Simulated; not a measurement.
# Rb2NaCrF6, a composed functional: a self-consistent calculation at fixed positions

Program: an electronic-structure code (development build), plane waves with its own PAW datasets. The cell is strained, with displaced atoms. It was generated, and needn't be a real material.

## Input

Lengths are in Å, energies in eV and positions fractional. Keys for the starting density, mixing and convergence are left out.

```yaml
crystal:
  lattice:
    - [0.137077, 4.366533, 4.320042]
    - [4.361005, 0.085766, 4.371354]
    - [4.379479, 4.436319, 0.067292]
  atoms:
    - { symbol: Rb, position: [0.232258, 0.241543, 0.268527] }
    - { symbol: Rb, position: [0.737152, 0.756992, 0.744653] }
    - { symbol: Na, position: [0.469042, 0.514273, 0.487917] }
    - { symbol: Cr, position: [0.996211, 0.009682, 0.00513] }
    - { symbol: F, position: [0.775527, 0.233017, 0.215179] }
    - { symbol: F, position: [0.226353, 0.76016, 0.252291] }
    - { symbol: F, position: [0.224066, 0.787028, 0.750611] }
    - { symbol: F, position: [0.743131, 0.251174, 0.771458] }
    - { symbol: F, position: [0.245516, 0.212325, 0.768233] }
    - { symbol: F, position: [0.757005, 0.77972, 0.242077] }
kpoints:
  mp_grid: { grid: [4, 4, 4], shift: [0.5, 0.0, 0.0] }
magnetization:
  spin_polarized: false
scf:
  occupations: { method: fermi_dirac }
  lower_state_search: "off"
hamiltonian:
  pseudopotentials: { kind: paw }
  xc: { exchange: r2scan, correlation: pbe }
basis:
  ecutwfc: 500
```

## Result

- Free energy: -16295.2728 eV per cell, -1629.5273 eV per atom (its zero depends on the PAW datasets)
- Energy extrapolated to zero smearing: -16295.0770 eV per cell
- Valence electrons: 83
- k-points at the start of the run: 32
- Spin: not polarised

Electrons near each atom are the smooth valence density's integral over a sphere (radii in Å: Rb 1.40, Na 1.40, Cr 1.40, F 0.96). The spheres may overlap, only waves up to 11 Å⁻¹ are summed, and the values aren't ionic charges.

| Atom | Electrons |
|---|---|
| Rb 1 | 7.47 |
| Rb 2 | 7.47 |
| Na 3 | 8.42 |
| Cr 4 | 13.56 |
| F 5 | 6.76 |
| F 6 | 6.74 |
| F 7 | 6.73 |
| F 8 | 6.72 |
| F 9 | 6.75 |
| F 10 | 6.73 |

Long-wave Fourier components of the smooth valence density, as the integral over the cell of the density times exp(-iG·r), in electrons:

| h k l | d, Å | Re | Im |
|---|---|---|---|
| 1 1 1 | 5.104 | 8.91 | -2.07 |
| 0 0 1 | 4.999 | 6.12 | -0.81 |
| 0 1 0 | 4.972 | 9.73 | -0.03 |
| 1 0 0 | 4.893 | 7.32 | -1.15 |
| 1 0 1 | 4.356 | 18.9 | 1.86 |
| 1 1 0 | 4.311 | 19.7 | -1.04 |
| 0 1 1 | 4.298 | 19.7 | -2.74 |
| 1 1 2 | 3.116 | 13.8 | -0.30 |
| 1 2 1 | 3.087 | 14.6 | -0.54 |
| 2 1 1 | 3.069 | 13.1 | 3.26 |
| 0 1 -1 | 3.060 | 13.5 | -3.95 |
| 1 -1 0 | 3.006 | 13.4 | 0.94 |
| 1 0 -1 | 3.003 | 13.4 | 5.21 |
| 2 1 2 | 2.657 | 2.15 | -3.45 |

This state isn't known to be the ground state. Spin polarisation was switched off, and a magnetic state may lie much lower.
